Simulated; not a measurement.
# KBr, a composed functional: a self-consistent calculation at fixed positions

Program: an electronic-structure code (development build), plane waves with its own PAW datasets. The cell is a known structure type with other elements put in, then strained and with its atoms displaced. It was generated, and needn't be a real material.

## Input

Lengths are in Å, energies in eV and positions fractional. Keys for the starting density, mixing and convergence are left out.

```yaml
crystal:
  lattice:
    - [0.019429, 3.300707, 3.229287]
    - [3.282881, 0.001254, 3.247462]
    - [3.305144, 3.341144, -0.021009]
  atoms:
    - { symbol: K, position: [0.033843, 0.002441, 0.039337] }
    - { symbol: Br, position: [0.47446, 0.555585, 0.513323] }
kpoints:
  mp_grid: { grid: [5, 5, 5], shift: [0.0, 0.0, 0.5] }
magnetization:
  spin_polarized: false
scf:
  occupations: { method: fermi_dirac, width: 0.0356 }
  lower_state_search: "off"
hamiltonian:
  pseudopotentials: { kind: paw }
  xc: { exchange: r2scan, correlation: pbe }
basis:
  ecutwfc: 500
```

## Result

- Free energy: -4339.0048 eV per cell, -2169.5024 eV per atom (its zero depends on the PAW datasets)
- Energy extrapolated to zero smearing: -4339.0048 eV per cell
- Valence electrons: 16
- k-points at the start of the run: 63
- Spin: not polarised

Electrons near each atom are the smooth valence density's integral over a sphere (radii in Å: K 1.40, Br 1.40). The spheres may overlap, only waves up to 11 Å⁻¹ are summed, and the values aren't ionic charges.

| Atom | Electrons |
|---|---|
| K 1 | 7.84 |
| Br 2 | 6.16 |

Long-wave Fourier components of the smooth valence density, as its integral over the cell times exp(-iG·r), in electrons:

| h k l | d, Å | Re | Im |
|---|---|---|---|
| 0 0 1 | 3.824 | 1.68 | -1.13 |
| 1 1 1 | 3.792 | 1.35 | -1.64 |
| 0 1 0 | 3.790 | 2.12 | 1.34 |
| 1 0 0 | 3.762 | 1.80 | -1.93 |
| 1 0 1 | 3.320 | 8.41 | -2.16 |
| 0 1 1 | 3.284 | 8.38 | -2.86 |
| 1 1 0 | 3.249 | 8.57 | -1.85 |
| 1 1 2 | 2.350 | 4.30 | -3.06 |
| 0 1 -1 | 2.336 | 5.14 | 0.48 |
| 1 -1 0 | 2.320 | 4.96 | -0.03 |
| 1 0 -1 | 2.311 | 5.13 | 0.47 |
| 1 2 1 | 2.309 | 4.46 | -2.59 |
| 2 1 1 | 2.308 | 4.30 | -2.53 |
| 1 0 2 | 2.010 | 1.55 | -1.94 |

This state isn't known to be the ground state.
